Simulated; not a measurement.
# Zr2N2Br2Sr2F2Cl2, PBE: a self-consistent calculation at fixed positions

Program: an electronic-structure code (development build), plane waves with its own PAW datasets. The cell is a stack of two films. It was generated, and needn't be a real material.

## Input

Lengths are in Å, energies in eV and positions fractional. Keys for the starting density, mixing and convergence are left out.

```yaml
crystal:
  lattice:
    - [3.79637, 0.00193, 0.007399]
    - [0.003921, 7.705398, -0.005076]
    - [0.016392, -0.005535, 8.409389]
  atoms:
    - { symbol: Zr, position: [0.68861, 0.446054, 0.380933] }
    - { symbol: Zr, position: [0.181194, 0.259667, 0.113237] }
    - { symbol: "N", position: [0.171091, 0.28358, 0.381478] }
    - { symbol: "N", position: [0.648432, 0.403553, 0.149476] }
    - { symbol: Br, position: [0.180149, 0.693426, 0.363356] }
    - { symbol: Br, position: [0.615794, 0.988987, 0.128126] }
    - { symbol: Sr, position: [0.813599, 0.778775, 0.895459] }
    - { symbol: Sr, position: [0.251535, 0.400153, 0.668816] }
    - { symbol: F, position: [0.745411, 0.593795, 0.648016] }
    - { symbol: F, position: [0.358306, 0.58501, 0.872481] }
    - { symbol: Cl, position: [0.806304, 0.222045, 0.857536] }
    - { symbol: Cl, position: [0.248467, 0.936443, 0.643603] }
kpoints:
  mp_grid: { grid: [5, 3, 2], shift: [0.0, 0.5, 0.0] }
magnetization:
  spin_polarized: false
scf:
  occupations: { method: fermi_dirac }
  lower_state_search: "off"
hamiltonian:
  pseudopotentials: { kind: paw }
  xc: pbe
basis:
  ecutwfc: 420
```

## Result

- Free energy: -25582.2597 eV per cell, -2131.8550 eV per atom (its zero depends on the PAW datasets)
- Energy extrapolated to zero smearing: -25582.2596 eV per cell
- Valence electrons: 96
- k-points at the start of the run: 16
- Spin: not polarised

Electrons near each atom are the smooth valence density's integral over a sphere (radii in Å: Zr 1.40, N 1.02, Br 1.40, Sr 1.40, F 0.96, Cl 1.28). The spheres may overlap, only waves up to 11 Å⁻¹ are summed, and the values aren't ionic charges.

| Atom | Electrons |
|---|---|
| Zr 1 | 10.31 |
| Zr 2 | 10.02 |
| N 3 | 4.74 |
| N 4 | 4.91 |
| Br 5 | 6.18 |
| Br 6 | 6.25 |
| Sr 7 | 8.11 |
| Sr 8 | 8.22 |
| F 9 | 6.72 |
| F 10 | 6.74 |
| Cl 11 | 6.33 |
| Cl 12 | 6.21 |

Long-wave Fourier components of the smooth valence density, as its integral over the cell times exp(-iG·r), in electrons:

| h k l | d, Å | Re | Im |
|---|---|---|---|
| 0 0 1 | 8.409 | 2.91 | 2.81 |
| 0 1 0 | 7.705 | -21.3 | -8.20 |
| 0 1 -1 | 5.685 | 22.8 | -2.68 |
| 0 1 1 | 5.677 | -2.65 | -3.11 |
| 0 0 2 | 4.205 | -6.18 | 1.26 |
| 0 2 0 | 3.853 | -2.21 | 7.53 |
| 1 0 0 | 3.796 | -1.67 | -0.60 |
| 0 1 -2 | 3.693 | 12.1 | 9.40 |
| 0 1 2 | 3.689 | -4.72 | -6.79 |
| 0 2 -1 | 3.504 | -17.1 | -6.87 |
| 0 2 1 | 3.501 | -2.78 | -0.69 |
| 1 0 1 | 3.465 | -1.33 | 5.01 |
| 1 0 -1 | 3.455 | -1.92 | 3.07 |
| 1 1 0 | 3.407 | -1.56 | -5.23 |

This state isn't known to be the ground state.
